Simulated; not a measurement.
# Cu3SbS4, r2SCAN: a self-consistent calculation at fixed positions

Program: an electronic-structure code (development build), plane waves with its own PAW datasets. The cell is a slab in vacuum. It was generated, and needn't be a real material.

## Input

Lengths are in Å, energies in eV and positions fractional. Keys for the starting density, mixing and convergence are left out.

```yaml
crystal:
  lattice:
    - [6.575537, 0.0, 0.0]
    - [-2.118246, 6.206497, 0.0]
    - [0.0, 0.0, 19.4147087]
  atoms:
    - { symbol: Cu, position: [0.867693, 0.869873, 0.55937987] }
    - { symbol: Sb, position: [0.387033, 0.373037, 0.54947958] }
    - { symbol: S, position: [0.001771, 0.21772, 0.55029628] }
    - { symbol: S, position: [0.029985, 0.731332, 0.45646903] }
    - { symbol: S, position: [0.479098, 0.738185, 0.55185858] }
    - { symbol: S, position: [0.54226, 0.260927, 0.44062013] }
    - { symbol: Cu, position: [0.378099, 0.884688, 0.44891072] }
    - { symbol: Cu, position: [0.866586, 0.38197, 0.45771962] }
kpoints:
  mp_grid: { grid: [3, 3, 1], shift: [0.0, 0.0, 0.0] }
magnetization:
  spin_polarized: false
scf:
  occupations: { method: fermi_dirac }
hamiltonian:
  pseudopotentials: { kind: paw }
  xc: r2scan
basis:
  ecutwfc: 500
```

## Result

- Free energy: -30015.1697 eV per cell, -3751.8962 eV per atom (its zero depends on the PAW datasets)
- Energy extrapolated to zero smearing: -30015.0865 eV per cell
- Valence electrons: 96
- k-points at the start of the run: 5
- Spin: not polarised

Electrons near each atom are the smooth valence density's integral over a sphere (radii in Å: Cu 1.40, Sb 1.40, S 1.32). The spheres may overlap, only waves up to 11 Å⁻¹ are summed, and the values aren't ionic charges.

| Atom | Electrons |
|---|---|
| Cu 1 | 18.37 |
| Sb 2 | 13.14 |
| S 3 | 5.40 |
| S 4 | 5.32 |
| S 5 | 5.39 |
| S 6 | 5.45 |
| Cu 7 | 18.45 |
| Cu 8 | 18.79 |

Long-wave Fourier components of the smooth valence density, as its integral over the cell times exp(-iG·r), in electrons:

| h k l | d, Å | Re | Im |
|---|---|---|---|
| 0 0 1 | 19.415 | -89.9 | 0.43 |
| 0 0 2 | 9.707 | 73.2 | -0.28 |
| 0 0 3 | 6.472 | -49.4 | -0.82 |
| 1 0 0 | 6.223 | 1.48 | 5.22 |
| 0 1 0 | 6.207 | 3.02 | 3.53 |
| 1 0 1 | 5.926 | -3.74 | -2.29 |
| 1 0 -1 | 5.926 | 0.57 | -7.53 |
| 0 1 1 | 5.912 | -4.30 | -1.70 |
| 0 1 -1 | 5.912 | -0.66 | -4.51 |
| 1 -1 0 | 5.341 | -6.56 | -3.15 |
| 1 0 2 | 5.239 | 5.67 | -0.61 |
| 1 0 -2 | 5.239 | -2.09 | 8.65 |
| 0 1 2 | 5.229 | 4.25 | -0.74 |
| 0 1 -2 | 5.229 | -2.33 | 4.48 |

This state isn't known to be the ground state.
